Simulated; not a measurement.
# I6C2H2, r2SCAN: a self-consistent calculation at fixed positions

Program: an electronic-structure code (development build), plane waves with its own PAW datasets. The cell is strained, with displaced atoms. It was generated, and needn't be a real material.

## Input

Lengths are in Å, energies in eV and positions fractional. Keys for the starting density, mixing and convergence are left out.

```yaml
crystal:
  lattice:
    - [3.347114, 5.925119, -0.020658]
    - [-3.382848, 5.94575, -0.006933]
    - [-0.015132, -0.017563, 7.682724]
  atoms:
    - { symbol: I, position: [0.375085, 0.684791, 0.992274] }
    - { symbol: I, position: [0.307104, 0.039765, 0.493463] }
    - { symbol: I, position: [0.967331, 0.341346, 0.008283] }
    - { symbol: I, position: [0.6707, 0.295591, 0.497637] }
    - { symbol: I, position: [0.664846, 0.956943, 0.007226] }
    - { symbol: I, position: [0.03789, 0.664742, 0.486099] }
    - { symbol: C, position: [0.660018, 0.675254, 0.099063] }
    - { symbol: C, position: [0.357205, 0.282295, 0.613002] }
    - { symbol: H, position: [0.66217, 0.687262, 0.233587] }
    - { symbol: H, position: [0.334138, 0.327898, 0.710268] }
kpoints:
  mp_grid: { grid: [3, 3, 3], shift: [0.5, 0.5, 0.0] }
magnetization:
  spin_polarized: false
scf:
  occupations: { method: cold, width: 0.06 }
  lower_state_search: "off"
hamiltonian:
  pseudopotentials: { kind: paw }
  xc: r2scan
basis:
  ecutwfc: 500
```

## Result

- Free energy: -45696.3148 eV per cell, -4569.6315 eV per atom (its zero depends on the PAW datasets)
- Energy extrapolated to zero smearing: -45696.3148 eV per cell
- Valence electrons: 112
- k-points at the start of the run: 14
- Spin: not polarised

Electrons near each atom are the smooth valence density's integral over a sphere (radii in Å: I 1.40, C 1.06, H 0.66). The spheres may overlap, only waves up to 11 Å⁻¹ are summed, and the values aren't ionic charges.

| Atom | Electrons |
|---|---|
| I 1 | 15.17 |
| I 2 | 15.11 |
| I 3 | 15.05 |
| I 4 | 14.99 |
| I 5 | 15.17 |
| I 6 | 14.99 |
| C 7 | 4.03 |
| C 8 | 4.02 |
| H 9 | 0.94 |
| H 10 | 1.35 |

Long-wave Fourier components of the smooth valence density, as its integral over the cell times exp(-iG·r), in electrons:

| h k l | d, Å | Re | Im |
|---|---|---|---|
| 0 0 1 | 7.683 | 0.07 | -2.74 |
| 1 1 0 | 5.935 | -5.41 | -3.97 |
| 0 1 0 | 5.870 | -0.16 | -0.27 |
| 1 0 0 | 5.839 | -6.07 | 1.18 |
| 1 1 -1 | 4.707 | 0.21 | -18.4 |
| 1 1 1 | 4.686 | -6.80 | -15.5 |
| 0 1 1 | 4.667 | 1.93 | 14.0 |
| 1 0 -1 | 4.662 | -9.67 | 14.7 |
| 0 1 -1 | 4.662 | -7.10 | 13.9 |
| 1 0 1 | 4.636 | -0.09 | 10.8 |
| 0 0 2 | 3.841 | 71.6 | -3.94 |
| 1 2 0 | 3.420 | -27.5 | -0.25 |
| 2 1 0 | 3.402 | -22.4 | 2.63 |
| 1 -1 0 | 3.365 | -25.3 | 1.40 |

This state isn't known to be the ground state.
